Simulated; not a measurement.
# F2S2Nd2, LDA with spin-orbit coupling: a self-consistent calculation at fixed positions

Program: an electronic-structure code (development build), plane waves with its own PAW datasets. The cell is a known structure type with other elements put in, at an estimated volume. It was generated, and needn't be a real material.

## Input

Lengths are in Å, energies in eV and positions fractional. Keys for the starting density, mixing and convergence are left out.

```yaml
crystal:
  lattice:
    - [3.876192, 0.0, 0.0]
    - [0.0, 3.876192, 0.0]
    - [0.0, 0.0, 7.050012]
  atoms:
    - { symbol: F, position: [0.75, 0.25, 0.0] }
    - { symbol: F, position: [0.25, 0.75, 0.0] }
    - { symbol: S, position: [0.25, 0.25, 0.6449] }
    - { symbol: S, position: [0.75, 0.75, 0.3551] }
    - { symbol: Nd, position: [0.25, 0.25, 0.22864], spin: 3, spin_axis: [1.0, 0.0, 0.0] }
    - { symbol: Nd, position: [0.75, 0.75, 0.77136], spin: 3, spin_axis: [1.0, 0.0, 0.0] }
kpoints:
  mp_grid: { grid: [5, 5, 3], shift: [0.0, 0.0, 0.0] }
magnetization:
  noncollinear: true
  spin_orbit: true
scf:
  occupations: { method: fermi_dirac, width: 0.1195 }
hamiltonian:
  pseudopotentials: { kind: paw_fr }
  xc: lda
basis:
  ecutwfc: 420
```

## Result

- Free energy: -17640.6200 eV per cell, -2940.1033 eV per atom (its zero depends on the PAW datasets)
- Energy extrapolated to zero smearing: -17640.2136 eV per cell
- Valence electrons: 54
- k-points at the start of the run: 18
- Spin: spinor wavefunctions
- Total spin moment of the cell: about (5.9, 0.0, 0.0) μB

Electrons near each atom are the smooth valence density's integral over a sphere (radii in Å: F 0.96, S 1.32, Nd 1.40). The spheres may overlap, only waves up to 11 Å⁻¹ are summed, and the values aren't ionic charges. The spin moments are the program's own, under a smooth weight round each atom that overlaps its neighbours', so an atom can show some of a neighbour's spin and they needn't add up to the total.

| Atom | Electrons | Spin moment (x, y, z), μB |
|---|---|---|
| F 1 | 6.69 | 0.03, 0.00, 0.00 |
| F 2 | 6.69 | 0.03, 0.00, 0.00 |
| S 3 | 5.36 | -0.08, 0.00, 0.00 |
| S 4 | 5.36 | -0.08, 0.00, 0.00 |
| Nd 5 | 11.46 | 2.82, 0.00, 0.00 |
| Nd 6 | 11.46 | 2.82, 0.00, 0.00 |

Long-wave Fourier components of the smooth valence density, as its integral over the cell times exp(-iG·r), in electrons:

| h k l | d, Å | Re | Im |
|---|---|---|---|
| 0 0 1 | 7.050 | 10.1 | 0.00 |
| 0 0 2 | 3.525 | -5.09 | 0.00 |
| 0 1 1 | 3.397 | -9.81 | 0.00 |
| 0 1 -1 | 3.397 | 9.81 | 0.00 |
| 1 0 1 | 3.397 | -9.81 | 0.00 |
| 1 0 -1 | 3.397 | 9.81 | 0.00 |
| 1 1 0 | 2.741 | -5.71 | 0.00 |
| 1 -1 0 | 2.741 | 5.71 | 0.00 |
| 0 1 2 | 2.608 | -6.69 | 0.00 |
| 0 1 -2 | 2.608 | 6.69 | 0.00 |
| 1 0 2 | 2.608 | -6.69 | 0.00 |
| 1 0 -2 | 2.608 | 6.69 | 0.00 |
| 1 1 1 | 2.555 | 10.8 | 0.00 |
| 1 1 -1 | 2.555 | 10.8 | 0.00 |

This state isn't known to be the ground state. An open f shell has many self-consistent states, and a run often ends in a higher one.
